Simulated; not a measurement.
# Zn2V4O8, PBE +U: a self-consistent calculation at fixed positions

Program: an electronic-structure code (development build), plane waves with its own PAW datasets. The cell matches entry 9012331 of the Crystallography Open Database, at 1.021 times its volume per atom.

## Input

Lengths are in Å, energies in eV and positions fractional. Keys for the starting density, mixing and convergence are left out.

```yaml
crystal:
  lattice:
    - [0.0, 4.23424985, 4.23424985]
    - [4.23424985, 0.0, 4.23424985]
    - [4.23424985, 4.23424985, 0.0]
  atoms:
    - { symbol: Zn, position: [0.0, 0.0, 0.0] }
    - { symbol: Zn, position: [0.25, 0.25, 0.25] }
    - { symbol: V, position: [0.625, 0.625, 0.625] }
    - { symbol: V, position: [0.125, 0.625, 0.625] }
    - { symbol: V, position: [0.625, 0.625, 0.125] }
    - { symbol: V, position: [0.625, 0.125, 0.625] }
    - { symbol: O, position: [0.385, 0.385, 0.385] }
    - { symbol: O, position: [0.405, 0.865, 0.865] }
    - { symbol: O, position: [0.385, 0.385, 0.845] }
    - { symbol: O, position: [0.865, 0.405, 0.865] }
    - { symbol: O, position: [0.845, 0.385, 0.385] }
    - { symbol: O, position: [0.865, 0.865, 0.865] }
    - { symbol: O, position: [0.385, 0.845, 0.385] }
    - { symbol: O, position: [0.865, 0.865, 0.405] }
kpoints:
  mp_grid: { grid: [4, 4, 4], shift: [0.0, 0.0, 0.0] }
magnetization:
  spin_polarized: true
scf:
  occupations: { method: fermi_dirac }
hamiltonian:
  pseudopotentials: { kind: paw }
  xc: pbe
  hubbard:
    projectors: all-electron-ortho-atomic
    sites: [{ species: V, l: d, u_eff: 6.75 }]
basis:
  ecutwfc: 420
```

## Result

- Free energy: -22820.6932 eV per cell, -1630.0495 eV per atom (its zero depends on the PAW datasets)
- Energy extrapolated to zero smearing: -22820.6932 eV per cell
- Valence electrons: 124
- k-points at the start of the run: 36 (the crystal's symmetry wasn't imposed)
- Spin: collinear
- Total spin moment of the cell: about 0.0 μB

Electrons near each atom are the smooth valence density's integral over a sphere (radii in Å: Zn 1.40, V 1.40, O 0.95). The spheres may overlap, only waves up to 11 Å⁻¹ are summed, and the values aren't ionic charges. The spin moments are the program's own, from other spheres that don't overlap.

| Atom | Electrons | Spin moment, μB |
|---|---|---|
| Zn 1 | 11.78 | 0.00 |
| Zn 2 | 11.78 | 0.00 |
| V 3 | 12.62 | 1.59 |
| V 4 | 12.63 | -1.59 |
| V 5 | 12.62 | 1.59 |
| V 6 | 12.62 | -1.59 |
| O 7 | 5.79 | 0.00 |
| O 8 | 5.79 | 0.00 |
| O 9 | 5.79 | 0.02 |
| O 10 | 5.79 | -0.02 |
| O 11 | 5.79 | 0.00 |
| O 12 | 5.79 | 0.00 |
| O 13 | 5.79 | -0.02 |
| O 14 | 5.79 | 0.02 |

Long-wave Fourier components of the smooth valence density, as its integral over the cell times exp(-iG·r), in electrons:

| h k l | d, Å | Re | Im |
|---|---|---|---|
| 0 0 1 | 4.889 | -7.62 | 7.62 |
| 0 1 0 | 4.889 | -7.62 | 7.62 |
| 1 0 0 | 4.889 | -7.63 | 7.63 |
| 1 1 1 | 4.889 | -7.63 | -7.63 |
| 0 1 -1 | 2.994 | 17.5 | 0.00 |
| 1 0 -1 | 2.994 | 17.4 | 0.00 |
| 1 1 2 | 2.994 | 17.4 | 0.00 |
| 1 2 1 | 2.994 | 17.4 | 0.00 |
| 1 -1 0 | 2.994 | 17.4 | 0.00 |
| 2 1 1 | 2.994 | 17.5 | 0.00 |
| 0 1 2 | 2.553 | 17.2 | 17.2 |
| 0 2 1 | 2.553 | 17.2 | 17.2 |
| 1 0 2 | 2.553 | 17.2 | 17.2 |
| 1 1 -1 | 2.553 | 17.2 | -17.2 |

This state isn't known to be the ground state.
